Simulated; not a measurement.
# Co4P4, PBE: a self-consistent calculation at fixed positions

Program: an electronic-structure code (development build), plane waves with its own PAW datasets. The cell matches entry 9008928 of the Crystallography Open Database, at 1.049 times its volume per atom.

## Input

Lengths are in Å, energies in eV and positions fractional. Keys for the starting density, mixing and convergence are left out.

```yaml
crystal:
  lattice:
    - [5.689011, 0.0, 0.0]
    - [0.0, 5.157603, 0.0]
    - [0.0, 0.0, 3.333746]
  atoms:
    - { symbol: Co, position: [0.2, 0.005, 0.25] }
    - { symbol: Co, position: [0.8, 0.995, 0.75] }
    - { symbol: Co, position: [0.7, 0.495, 0.75] }
    - { symbol: Co, position: [0.3, 0.505, 0.25] }
    - { symbol: P, position: [0.57, 0.19, 0.25] }
    - { symbol: P, position: [0.43, 0.81, 0.75] }
    - { symbol: P, position: [0.07, 0.31, 0.75] }
    - { symbol: P, position: [0.93, 0.69, 0.25] }
kpoints:
  mp_grid: { grid: [3, 4, 5], shift: [0.5, 0.0, 0.5] }
magnetization:
  spin_polarized: false
scf:
  occupations: { method: fermi_dirac }
  lower_state_search: "off"
hamiltonian:
  pseudopotentials: { kind: paw }
  xc: pbe
basis:
  ecutwfc: 420
```

## Result

- Free energy: -23531.8638 eV per cell, -2941.4830 eV per atom (its zero depends on the PAW datasets)
- Energy extrapolated to zero smearing: -23531.7777 eV per cell
- Valence electrons: 88
- k-points at the start of the run: 18
- Spin: not polarised

Electrons near each atom are the smooth valence density's integral over a sphere (radii in Å: Co 1.39, P 1.39). The spheres may overlap, only waves up to 11 Å⁻¹ are summed, and the values aren't ionic charges.

| Atom | Electrons |
|---|---|
| Co 1 | 17.25 |
| Co 2 | 17.25 |
| Co 3 | 17.25 |
| Co 4 | 17.25 |
| P 5 | 4.86 |
| P 6 | 4.86 |
| P 7 | 4.86 |
| P 8 | 4.86 |

Long-wave Fourier components of the smooth valence density, as its integral over the cell times exp(-iG·r), in electrons:

| h k l | d, Å | Re | Im |
|---|---|---|---|
| 1 1 0 | 3.821 | 13.8 | 0.00 |
| 1 -1 0 | 3.821 | 13.8 | 0.00 |
| 1 0 1 | 2.876 | -44.3 | 0.00 |
| 1 0 -1 | 2.876 | 44.3 | 0.00 |
| 2 0 0 | 2.845 | -35.9 | 0.00 |
| 0 2 0 | 2.579 | 42.8 | 0.00 |
| 1 1 1 | 2.512 | 3.14 | 0.00 |
| 1 1 -1 | 2.512 | -3.14 | 0.00 |
| 1 -1 1 | 2.512 | -3.14 | 0.00 |
| 1 -1 -1 | 2.512 | 3.14 | 0.00 |
| 2 1 0 | 2.491 | -3.71 | 0.00 |
| 2 -1 0 | 2.491 | 3.71 | 0.00 |
| 1 2 0 | 2.349 | -1.57 | 0.00 |
| 1 -2 0 | 2.349 | 1.57 | 0.00 |

This state isn't known to be the ground state.
